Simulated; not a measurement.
# CsO, r2SCAN: a self-consistent calculation at fixed positions

Program: an electronic-structure code (development build), plane waves with its own PAW datasets. The cell is a known structure type with other elements put in, at an estimated volume. It was generated, and needn't be a real material.

## Input

Lengths are in Å, energies in eV and positions fractional. Keys for the starting density, mixing and convergence are left out.

```yaml
crystal:
  lattice:
    - [0.0, 3.24536, 3.24536]
    - [3.24536, 0.0, 3.24536]
    - [3.24536, 3.24536, 0.0]
  atoms:
    - { symbol: Cs, position: [0.0, 0.0, 0.0] }
    - { symbol: O, position: [0.5, 0.5, 0.5] }
kpoints:
  mp_grid: { grid: [5, 5, 5], shift: [0.0, 0.0, 0.0] }
magnetization:
  spin_polarized: false
scf:
  occupations: { method: fermi_dirac }
  lower_state_search: "off"
hamiltonian:
  pseudopotentials: { kind: paw }
  xc: r2scan
basis:
  ecutwfc: 500
```

## Result

- Free energy: -6252.7370 eV per cell, -3126.3685 eV per atom (its zero depends on the PAW datasets)
- Energy extrapolated to zero smearing: -6252.6283 eV per cell
- Valence electrons: 15
- k-points at the start of the run: 10
- Spin: not polarised

Electrons near each atom are the smooth valence density's integral over a sphere (radii in Å: Cs 1.40, O 0.95). The spheres may overlap, only waves up to 11 Å⁻¹ are summed, and the values aren't ionic charges.

| Atom | Electrons |
|---|---|
| Cs 1 | 6.66 |
| O 2 | 5.33 |

Long-wave Fourier components of the smooth valence density, as its integral over the cell times exp(-iG·r), in electrons:

| h k l | d, Å | Re | Im |
|---|---|---|---|
| 0 0 1 | 3.747 | -0.78 | 0.00 |
| 0 1 0 | 3.747 | -0.78 | 0.00 |
| 1 0 0 | 3.747 | -0.78 | 0.00 |
| 1 1 1 | 3.747 | -0.78 | 0.00 |
| 0 1 1 | 3.245 | 8.21 | 0.00 |
| 1 0 1 | 3.245 | 8.21 | 0.00 |
| 1 1 0 | 3.245 | 8.21 | 0.00 |
| 0 1 -1 | 2.295 | 4.79 | 0.00 |
| 1 0 -1 | 2.295 | 4.79 | 0.00 |
| 1 1 2 | 2.295 | 4.79 | 0.00 |
| 1 -1 0 | 2.295 | 4.79 | 0.00 |
| 1 2 1 | 2.295 | 4.79 | 0.00 |
| 2 1 1 | 2.295 | 4.79 | 0.00 |
| 0 1 2 | 1.957 | -2.29 | 0.00 |

This state isn't known to be the ground state.
